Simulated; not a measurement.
# Au4Pr8, PBE: a self-consistent calculation at fixed positions

Program: an electronic-structure code (development build), plane waves with its own PAW datasets. The cell is strained, with displaced atoms. It was generated, and needn't be a real material.

## Input

Lengths are in Å, energies in eV and positions fractional. Keys for the starting density, mixing and convergence are left out.

```yaml
crystal:
  lattice:
    - [7.103004, 0.000937, -3.6e-05]
    - [0.000655, 4.964186, -0.001363]
    - [-4.6e-05, -0.002501, 9.116358]
  atoms:
    - { symbol: Au, position: [0.244757, 0.250544, 0.112782] }
    - { symbol: Au, position: [0.268769, 0.71415, 0.613039] }
    - { symbol: Au, position: [0.753125, 0.266282, 0.395118] }
    - { symbol: Au, position: [0.747388, 0.745437, 0.891786] }
    - { symbol: Pr, position: [0.473682, 0.229846, 0.817898] }
    - { symbol: Pr, position: [0.009279, 0.756413, 0.323751] }
    - { symbol: Pr, position: [0.997557, 0.249385, 0.68476] }
    - { symbol: Pr, position: [0.531383, 0.745182, 0.18402] }
    - { symbol: Pr, position: [0.844264, 0.232811, 0.064974] }
    - { symbol: Pr, position: [0.653103, 0.75222, 0.559749] }
    - { symbol: Pr, position: [0.333514, 0.248765, 0.440136] }
    - { symbol: Pr, position: [0.170762, 0.741392, 0.932852] }
kpoints:
  mp_grid: { grid: [3, 4, 2], shift: [0.5, 0.0, 0.5] }
magnetization:
  spin_polarized: false
scf:
  occupations: { method: fermi_dirac }
  lower_state_search: "off"
hamiltonian:
  pseudopotentials: { kind: paw }
  xc: pbe
basis:
  ecutwfc: 420
```

## Result

- Free energy: -108075.1781 eV per cell, -9006.2648 eV per atom (its zero depends on the PAW datasets)
- Energy extrapolated to zero smearing: -108073.5229 eV per cell
- Valence electrons: 180
- k-points at the start of the run: 12
- Spin: not polarised

Electrons near each atom are the smooth valence density's integral over a sphere (radii in Å: Au 1.40, Pr 1.40). The spheres may overlap, only waves up to 11 Å⁻¹ are summed, and the values aren't ionic charges.

| Atom | Electrons |
|---|---|
| Au 1 | 17.94 |
| Au 2 | 18.01 |
| Au 3 | 17.95 |
| Au 4 | 17.92 |
| Pr 5 | 10.46 |
| Pr 6 | 10.45 |
| Pr 7 | 10.46 |
| Pr 8 | 10.45 |
| Pr 9 | 10.54 |
| Pr 10 | 10.58 |
| Pr 11 | 10.56 |
| Pr 12 | 10.54 |

Long-wave Fourier components of the smooth valence density, as its integral over the cell times exp(-iG·r), in electrons:

| h k l | d, Å | Re | Im |
|---|---|---|---|
| 0 0 1 | 9.116 | -0.91 | 0.66 |
| 1 0 0 | 7.103 | -1.48 | -1.03 |
| 1 0 -1 | 5.603 | 1.39 | 2.27 |
| 1 0 1 | 5.603 | 7.40 | -2.26 |
| 0 1 0 | 4.964 | -3.66 | -0.23 |
| 0 0 2 | 4.558 | 13.4 | 0.46 |
| 0 1 -1 | 4.361 | 24.1 | 1.59 |
| 0 1 1 | 4.359 | -16.4 | -0.58 |
| 1 1 0 | 4.069 | -2.60 | -1.62 |
| 1 -1 0 | 4.068 | 2.86 | 6.16 |
| 1 0 -2 | 3.836 | 33.9 | 0.30 |
| 1 0 2 | 3.836 | -35.0 | 3.42 |
| 1 1 -1 | 3.717 | -19.3 | 0.26 |
| 1 -1 1 | 3.716 | 17.2 | -3.39 |

This state isn't known to be the ground state.
